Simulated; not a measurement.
# GaTa4Se8, r2SCAN: a self-consistent calculation at fixed positions

Program: an electronic-structure code (development build), plane waves with its own PAW datasets. The cell is a known structure type with other elements put in, at an estimated volume. It was generated, and needn't be a real material.

## Input

Lengths are in Å, energies in eV and positions fractional. Keys for the starting density, mixing and convergence are left out.

```yaml
crystal:
  lattice:
    - [0.0, 5.256216, 5.256216]
    - [5.256216, 0.0, 5.256216]
    - [5.256216, 5.256216, 0.0]
  atoms:
    - { symbol: Ga, position: [0.0, 0.0, 0.0] }
    - { symbol: Ta, position: [0.60537, 0.60537, 0.60537] }
    - { symbol: Ta, position: [0.18389, 0.60537, 0.60537] }
    - { symbol: Ta, position: [0.60537, 0.60537, 0.18389] }
    - { symbol: Ta, position: [0.60537, 0.18389, 0.60537] }
    - { symbol: Se, position: [0.3666, 0.3666, 0.3666] }
    - { symbol: Se, position: [0.9002, 0.3666, 0.3666] }
    - { symbol: Se, position: [0.3666, 0.3666, 0.9002] }
    - { symbol: Se, position: [0.3666, 0.9002, 0.3666] }
    - { symbol: Se, position: [0.8675, 0.8675, 0.8675] }
    - { symbol: Se, position: [0.3975, 0.8675, 0.8675] }
    - { symbol: Se, position: [0.8675, 0.8675, 0.3975] }
    - { symbol: Se, position: [0.8675, 0.3975, 0.8675] }
kpoints:
  mp_grid: { grid: [3, 3, 3], shift: [0.0, 0.0, 0.0] }
magnetization:
  spin_polarized: false
scf:
  occupations: { method: fermi_dirac }
  lower_state_search: "off"
hamiltonian:
  pseudopotentials: { kind: paw }
  xc: r2scan
basis:
  ecutwfc: 500
```

## Result

- Free energy: -87403.8804 eV per cell, -6723.3754 eV per atom (its zero depends on the PAW datasets)
- Energy extrapolated to zero smearing: -87403.7903 eV per cell
- Valence electrons: 193
- k-points at the start of the run: 4
- Spin: not polarised

Electrons near each atom are the smooth valence density's integral over a sphere (radii in Å: Ga 1.40, Ta 1.40, Se 1.40). The spheres may overlap, only waves up to 11 Å⁻¹ are summed, and the values aren't ionic charges.

| Atom | Electrons |
|---|---|
| Ga 1 | 12.09 |
| Ta 2 | 11.16 |
| Ta 3 | 11.16 |
| Ta 4 | 11.16 |
| Ta 5 | 11.16 |
| Se 6 | 15.26 |
| Se 7 | 15.26 |
| Se 8 | 15.26 |
| Se 9 | 15.26 |
| Se 10 | 15.18 |
| Se 11 | 15.18 |
| Se 12 | 15.18 |
| Se 13 | 15.18 |

Long-wave Fourier components of the smooth valence density, as its integral over the cell times exp(-iG·r), in electrons:

| h k l | d, Å | Re | Im |
|---|---|---|---|
| 0 0 1 | 6.069 | -9.22 | 9.50 |
| 0 1 0 | 6.069 | -9.22 | 9.50 |
| 1 0 0 | 6.069 | -9.22 | 9.50 |
| 1 1 1 | 6.069 | -9.22 | -9.50 |
| 0 1 1 | 5.256 | 10.1 | 0.00 |
| 1 0 1 | 5.256 | 10.1 | 0.00 |
| 1 1 0 | 5.256 | 10.1 | 0.00 |
| 1 1 2 | 3.717 | 12.8 | 0.00 |
| 1 -1 0 | 3.717 | 12.8 | 0.00 |
| 0 1 -1 | 3.717 | 12.8 | 0.00 |
| 1 0 -1 | 3.717 | 12.8 | 0.00 |
| 1 2 1 | 3.717 | 12.8 | 0.00 |
| 2 1 1 | 3.717 | 12.8 | 0.00 |
| 0 2 1 | 3.170 | 16.1 | 9.79 |

This state isn't known to be the ground state.
